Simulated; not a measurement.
# S2CuSc, B3LYP: a self-consistent calculation at fixed positions

Program: an electronic-structure code (development build), plane waves with its own PAW datasets. The cell matches entry 1527295 of the Crystallography Open Database, at 0.975 times its volume per atom.

## Input

Lengths are in Å, energies in eV and positions fractional. Keys for the starting density, mixing and convergence are left out.

```yaml
crystal:
  lattice:
    - [3.70194024, 0.0, 0.0]
    - [-1.85097012, 3.20597167, 0.0]
    - [0.0, 0.0, 6.04677673]
  atoms:
    - { symbol: S, position: [0.3333, 0.6667, 0.776] }
    - { symbol: S, position: [0.6667, 0.3333, 0.2542] }
    - { symbol: Cu, position: [0.3333, 0.6667, 0.4126], spin: 1.0 }
    - { symbol: Sc, position: [0.0, 0.0, 0.0] }
kpoints:
  mp_grid: { grid: [3, 3, 2], shift: [0, 0, 0] }
magnetization:
  spin_polarized: true
scf:
  occupations: { method: gaussian, width: 0.1781 }
hamiltonian:
  pseudopotentials: { kind: paw }
  xc: b3lyp
basis:
  ecutwfc: 420
```

## Result

The hybrid ran on the mesh above. Its free energy and density were then corrected to a 6×6×3 mesh, by adding the change that a BLYP run showed between the two meshes.

- Free energy: -10593.2525 eV per cell, -2648.3131 eV per atom (its zero depends on the PAW datasets)
- Valence electrons: 42
- k-points at the start of the run: 8
- Spin: collinear, with every site's spin moment under 0.01 μB

Electrons near each atom are the smooth valence density's integral over a sphere (radii in Å: S 1.32, Cu 1.40, Sc 1.40). The spheres may overlap, only waves up to 11 Å⁻¹ are summed, and the values aren't ionic charges.

| Atom | Electrons |
|---|---|
| S 1 | 5.58 |
| S 2 | 5.59 |
| Cu 3 | 18.85 |
| Sc 4 | 9.56 |

Long-wave Fourier components of the smooth valence density, as its integral over the cell times exp(-iG·r), in electrons:

| h k l | d, Å | Re | Im |
|---|---|---|---|
| 0 0 1 | 6.047 | -5.16 | -9.19 |
| 1 -1 0 | 3.206 | -3.94 | 13.0 |
| 0 1 0 | 3.206 | -3.93 | 13.0 |
| 1 0 0 | 3.206 | -3.93 | -13.0 |
| 0 0 2 | 3.023 | 7.71 | 14.1 |
| 1 -1 1 | 2.833 | 14.1 | -6.37 |
| 1 -1 -1 | 2.833 | 9.55 | -13.8 |
| 0 1 1 | 2.833 | 14.1 | -6.38 |
| 0 1 -1 | 2.833 | 9.55 | -13.8 |
| 1 0 1 | 2.833 | 9.55 | 13.8 |
| 1 0 -1 | 2.833 | 14.1 | 6.38 |
| 1 -1 2 | 2.200 | -6.90 | -0.80 |
| 1 -1 -2 | 2.200 | 12.9 | 10.6 |
| 0 1 2 | 2.200 | -6.91 | -0.79 |

This state isn't known to be the ground state.
